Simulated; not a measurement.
# Ni4Si2O8, PBE: a self-consistent calculation at fixed positions

Program: an electronic-structure code (development build), plane waves with its own PAW datasets. The cell matches entry 9005817 of the Crystallography Open Database, at 0.979 times its volume per atom.

## Input

Lengths are in Å, energies in eV and positions fractional. Keys for the starting density, mixing and convergence are left out.

```yaml
crystal:
  lattice:
    - [0.0, 3.99437144, 3.99437144]
    - [3.99437144, 0.0, 3.99437144]
    - [3.99437144, 3.99437144, 0.0]
  atoms:
    - { symbol: Ni, position: [0.625, 0.625, 0.625] }
    - { symbol: Ni, position: [0.125, 0.625, 0.625] }
    - { symbol: Ni, position: [0.625, 0.625, 0.125] }
    - { symbol: Ni, position: [0.625, 0.125, 0.625] }
    - { symbol: Si, position: [0.0, 0.0, 0.0] }
    - { symbol: Si, position: [0.25, 0.25, 0.25] }
    - { symbol: O, position: [0.3689, 0.3689, 0.3689] }
    - { symbol: O, position: [0.3567, 0.8811, 0.8811] }
    - { symbol: O, position: [0.3689, 0.3689, 0.8933] }
    - { symbol: O, position: [0.8811, 0.3567, 0.8811] }
    - { symbol: O, position: [0.8933, 0.3689, 0.3689] }
    - { symbol: O, position: [0.8811, 0.8811, 0.8811] }
    - { symbol: O, position: [0.3689, 0.8933, 0.3689] }
    - { symbol: O, position: [0.8811, 0.8811, 0.3567] }
kpoints:
  mp_grid: { grid: [4, 4, 4], shift: [0.0, 0.0, 0.0] }
magnetization:
  spin_polarized: true
scf:
  occupations: { method: fermi_dirac, width: 0.0121 }
hamiltonian:
  pseudopotentials: { kind: paw }
  xc: pbe
basis:
  ecutwfc: 420
```

## Result

- Free energy: -29170.9460 eV per cell, -2083.6390 eV per atom (its zero depends on the PAW datasets)
- Energy extrapolated to zero smearing: -29170.9460 eV per cell
- Valence electrons: 128
- k-points at the start of the run: 36 (the crystal's symmetry wasn't imposed)
- Spin: collinear
- Total spin moment of the cell: about -8.0 μB

Electrons near each atom are the smooth valence density's integral over a sphere (radii in Å: Ni 1.38, Si 1.40, O 0.95). The spheres may overlap, only waves up to 11 Å⁻¹ are summed, and the values aren't ionic charges. The spin moments are the program's own, from other spheres that don't overlap.

| Atom | Electrons | Spin moment, μB |
|---|---|---|
| Ni 1 | 17.83 | -1.57 |
| Ni 2 | 17.83 | -1.57 |
| Ni 3 | 17.83 | -1.57 |
| Ni 4 | 17.83 | -1.57 |
| Si 5 | 6.90 | -0.01 |
| Si 6 | 6.90 | -0.01 |
| O 7 | 5.87 | -0.16 |
| O 8 | 5.87 | -0.16 |
| O 9 | 5.87 | -0.16 |
| O 10 | 5.87 | -0.16 |
| O 11 | 5.87 | -0.16 |
| O 12 | 5.87 | -0.16 |
| O 13 | 5.87 | -0.16 |
| O 14 | 5.87 | -0.16 |

Long-wave Fourier components of the smooth valence density, as its integral over the cell times exp(-iG·r), in electrons:

| h k l | d, Å | Re | Im |
|---|---|---|---|
| 0 1 0 | 4.612 | -18.2 | 18.2 |
| 1 0 0 | 4.612 | -18.2 | 18.2 |
| 0 0 1 | 4.612 | -18.2 | 18.2 |
| 1 1 1 | 4.612 | -18.2 | -18.2 |
| 0 1 -1 | 2.824 | 1.68 | 0.00 |
| 1 0 -1 | 2.824 | 1.68 | 0.00 |
| 1 2 1 | 2.824 | 1.68 | 0.00 |
| 1 -1 0 | 2.824 | 1.68 | 0.00 |
| 2 1 1 | 2.824 | 1.68 | 0.00 |
| 1 1 2 | 2.824 | 1.68 | 0.00 |
| 0 2 1 | 2.409 | 17.8 | 17.8 |
| 1 1 -1 | 2.409 | 17.8 | -17.8 |
| 1 2 0 | 2.409 | 17.8 | 17.8 |
| 1 -1 1 | 2.409 | 17.8 | -17.8 |

This state isn't known to be the ground state.
